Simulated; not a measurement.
# Sr4Au4Ca4, PBE: a self-consistent calculation at fixed positions

Program: an electronic-structure code (development build), plane waves with its own PAW datasets. The cell is a known structure type with other elements put in, then strained and with its atoms displaced. It was generated, and needn't be a real material.

## Input

Lengths are in Å, energies in eV and positions fractional. Keys for the starting density, mixing and convergence are left out.

```yaml
crystal:
  lattice:
    - [7.54706, -0.009334, 0.007746]
    - [-0.005822, 4.75716, -0.019775]
    - [0.008226, -0.033667, 8.134371]
  atoms:
    - { symbol: Sr, position: [0.140871, 0.25375, 0.085767] }
    - { symbol: Sr, position: [0.315821, 0.756673, 0.571777] }
    - { symbol: Sr, position: [0.658596, 0.268945, 0.40349] }
    - { symbol: Sr, position: [0.8264, 0.734431, 0.930902] }
    - { symbol: Au, position: [0.296723, 0.215285, 0.420008] }
    - { symbol: Au, position: [0.224454, 0.734754, 0.901183] }
    - { symbol: Au, position: [0.788472, 0.229381, 0.089509] }
    - { symbol: Au, position: [0.699592, 0.782035, 0.603277] }
    - { symbol: Ca, position: [0.001599, 0.271461, 0.703713] }
    - { symbol: Ca, position: [0.495648, 0.720823, 0.20921] }
    - { symbol: Ca, position: [0.495411, 0.251393, 0.805591] }
    - { symbol: Ca, position: [0.982701, 0.7459, 0.305163] }
kpoints:
  mp_grid: { grid: [3, 4, 3], shift: [0.5, 0.5, 0.0] }
magnetization:
  spin_polarized: false
scf:
  occupations: { method: fermi_dirac }
  lower_state_search: "off"
hamiltonian:
  pseudopotentials: { kind: paw }
  xc: pbe
basis:
  ecutwfc: 420
```

## Result

- Free energy: -74041.6724 eV per cell, -6170.1394 eV per atom (its zero depends on the PAW datasets)
- Energy extrapolated to zero smearing: -74041.4810 eV per cell
- Valence electrons: 156
- k-points at the start of the run: 18
- Spin: not polarised

Electrons near each atom are the smooth valence density's integral over a sphere (radii in Å: Sr 1.40, Au 1.40, Ca 1.40). The spheres may overlap, only waves up to 11 Å⁻¹ are summed, and the values aren't ionic charges.

| Atom | Electrons |
|---|---|
| Sr 1 | 8.37 |
| Sr 2 | 8.46 |
| Sr 3 | 8.38 |
| Sr 4 | 8.40 |
| Au 5 | 18.07 |
| Au 6 | 17.98 |
| Au 7 | 18.11 |
| Au 8 | 17.96 |
| Ca 9 | 8.48 |
| Ca 10 | 8.51 |
| Ca 11 | 8.47 |
| Ca 12 | 8.51 |

Long-wave Fourier components of the smooth valence density, as its integral over the cell times exp(-iG·r), in electrons:

| h k l | d, Å | Re | Im |
|---|---|---|---|
| 0 0 1 | 8.134 | -0.13 | 0.96 |
| 1 0 0 | 7.547 | -2.31 | 0.29 |
| 1 0 1 | 5.538 | 20.1 | 2.39 |
| 1 0 -1 | 5.527 | 14.7 | 4.27 |
| 0 1 0 | 4.757 | 3.02 | 0.09 |
| 0 1 -1 | 4.121 | 12.6 | 0.21 |
| 0 1 1 | 4.092 | -22.5 | -1.40 |
| 0 0 2 | 4.067 | 13.2 | 0.79 |
| 1 -1 0 | 4.029 | -2.32 | 3.22 |
| 1 1 0 | 4.020 | -0.57 | 0.14 |
| 2 0 0 | 3.773 | -33.0 | 1.66 |
| 1 -1 1 | 3.622 | -28.6 | 3.39 |
| 1 1 -1 | 3.612 | 29.7 | 4.51 |
| 1 -1 -1 | 3.599 | -20.8 | 6.87 |

This state isn't known to be the ground state.
